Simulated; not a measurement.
# S4MnIn2, r2SCAN: a self-consistent calculation at fixed positions

Program: an electronic-structure code (development build), plane waves with its own PAW datasets. The cell is a known structure type with other elements put in, then strained and with its atoms displaced. It was generated, and needn't be a real material.

## Input

Lengths are in Å, energies in eV and positions fractional. Keys for the starting density, mixing and convergence are left out.

```yaml
crystal:
  lattice:
    - [4.079855, -0.149135, 0.03231]
    - [-2.169082, 3.367773, -0.086249]
    - [-1.979309, 0.9126, 11.671697]
  atoms:
    - { symbol: S, position: [0.486818, 0.564235, 0.371019] }
    - { symbol: S, position: [0.282587, 0.688498, 0.878856] }
    - { symbol: S, position: [0.840414, 0.118012, 0.612578] }
    - { symbol: S, position: [0.032454, 0.014484, 0.109138] }
    - { symbol: Mn, position: [0.448943, 0.631073, 0.189844] }
    - { symbol: In, position: [0.135045, 0.824697, 0.475144] }
    - { symbol: In, position: [0.912756, 0.056919, 0.802549] }
kpoints:
  mp_grid: { grid: [5, 6, 2], shift: [0.5, 0.5, 0.5] }
magnetization:
  spin_polarized: false
scf:
  occupations: { method: fermi_dirac }
  lower_state_search: "off"
hamiltonian:
  pseudopotentials: { kind: paw }
  xc: r2scan
basis:
  ecutwfc: 500
```

## Result

- Free energy: -18752.4808 eV per cell, -2678.9258 eV per atom (its zero depends on the PAW datasets)
- Energy extrapolated to zero smearing: -18752.4329 eV per cell
- Valence electrons: 65
- k-points at the start of the run: 30
- Spin: not polarised

Electrons near each atom are the smooth valence density's integral over a sphere (radii in Å: S 1.32, Mn 1.40, In 1.40). The spheres may overlap, only waves up to 11 Å⁻¹ are summed, and the values aren't ionic charges.

| Atom | Electrons |
|---|---|
| S 1 | 5.56 |
| S 2 | 5.47 |
| S 3 | 5.48 |
| S 4 | 5.31 |
| Mn 5 | 14.58 |
| In 6 | 11.40 |
| In 7 | 11.76 |

Long-wave Fourier components of the smooth valence density, as the integral over the cell of the density times exp(-iG·r), in electrons:

| h k l | d, Å | Re | Im |
|---|---|---|---|
| 0 0 1 | 11.702 | -2.56 | -3.87 |
| 0 0 2 | 5.851 | -6.25 | 0.82 |
| 0 0 3 | 3.901 | -25.7 | -3.71 |
| 1 -1 -1 | 3.551 | 6.11 | 16.8 |
| 1 -1 0 | 3.535 | 9.69 | 15.5 |
| 1 0 0 | 3.331 | 2.93 | -6.64 |
| 1 0 -1 | 3.296 | 4.11 | -14.6 |
| 0 1 0 | 3.283 | 5.12 | 14.1 |
| 1 -1 -2 | 3.276 | -14.5 | -15.7 |
| 1 -1 1 | 3.238 | 4.87 | 5.77 |
| 0 1 1 | 3.204 | 8.86 | 11.5 |
| 0 1 -1 | 3.120 | -13.1 | -16.3 |
| 1 0 1 | 3.119 | -12.1 | 17.5 |
| 1 0 -2 | 3.035 | 5.93 | -11.0 |

This state isn't known to be the ground state. Spin polarisation was switched off, and a magnetic state may lie much lower.
